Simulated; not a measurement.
# Sr2F2Ge2P2, a composed functional: a self-consistent calculation at fixed positions

Program: an electronic-structure code (development build), plane waves with its own PAW datasets. The cell is a known structure type with other elements put in, at an estimated volume. It was generated, and needn't be a real material.

## Input

Lengths are in Å, energies in eV and positions fractional. Keys for the starting density, mixing and convergence are left out.

```yaml
crystal:
  lattice:
    - [4.036001, 0.0, 0.0]
    - [0.0, 4.036001, 0.0]
    - [0.0, 0.0, 9.021353]
  atoms:
    - { symbol: Sr, position: [0.25, 0.25, 0.3424] }
    - { symbol: Sr, position: [0.75, 0.75, 0.6576] }
    - { symbol: F, position: [0.25, 0.75, 0.5] }
    - { symbol: F, position: [0.75, 0.25, 0.5] }
    - { symbol: Ge, position: [0.25, 0.75, 0.0] }
    - { symbol: Ge, position: [0.75, 0.25, 0.0] }
    - { symbol: P, position: [0.75, 0.75, 0.1642] }
    - { symbol: P, position: [0.25, 0.25, 0.8358] }
kpoints:
  mp_grid: { grid: [5, 5, 2], shift: [0.0, 0.0, 0.0] }
magnetization:
  spin_polarized: false
scf:
  occupations: { method: fermi_dirac }
  lower_state_search: "off"
hamiltonian:
  pseudopotentials: { kind: paw }
  xc:
    exchange: { pbe: { weight: 1.0, kappa: 0.822, mu: 0.115 } }
    correlation: pbe
basis:
  ecutwfc: 420
```

## Result

- Free energy: -18520.2047 eV per cell, -2315.0256 eV per atom (its zero depends on the PAW datasets)
- Energy extrapolated to zero smearing: -18520.1546 eV per cell
- Valence electrons: 72
- k-points at the start of the run: 12
- Spin: not polarised

Electrons near each atom are the smooth valence density's integral over a sphere (radii in Å: Sr 1.40, F 0.96, Ge 1.40, P 1.39). The spheres may overlap, only waves up to 11 Å⁻¹ are summed, and the values aren't ionic charges.

| Atom | Electrons |
|---|---|
| Sr 1 | 8.09 |
| Sr 2 | 8.09 |
| F 3 | 6.72 |
| F 4 | 6.72 |
| Ge 5 | 13.02 |
| Ge 6 | 13.02 |
| P 7 | 4.60 |
| P 8 | 4.60 |

Long-wave Fourier components of the smooth valence density, as its integral over the cell times exp(-iG·r), in electrons:

| h k l | d, Å | Re | Im |
|---|---|---|---|
| 0 0 1 | 9.021 | 7.73 | 0.00 |
| 0 0 2 | 4.511 | 27.3 | 0.00 |
| 0 1 1 | 3.684 | -5.18 | 0.00 |
| 0 1 -1 | 3.684 | 5.18 | 0.00 |
| 1 0 1 | 3.684 | -5.18 | 0.00 |
| 1 0 -1 | 3.684 | 5.18 | 0.00 |
| 0 1 2 | 3.008 | 11.7 | 0.00 |
| 0 1 -2 | 3.008 | -11.7 | 0.00 |
| 1 0 2 | 3.008 | 11.7 | 0.00 |
| 1 0 -2 | 3.008 | -11.7 | 0.00 |
| 0 0 3 | 3.007 | 13.8 | 0.00 |
| 1 1 0 | 2.854 | 17.7 | 0.00 |
| 1 -1 0 | 2.854 | -17.7 | 0.00 |
| 1 1 1 | 2.721 | 10.9 | 0.00 |

This state isn't known to be the ground state.
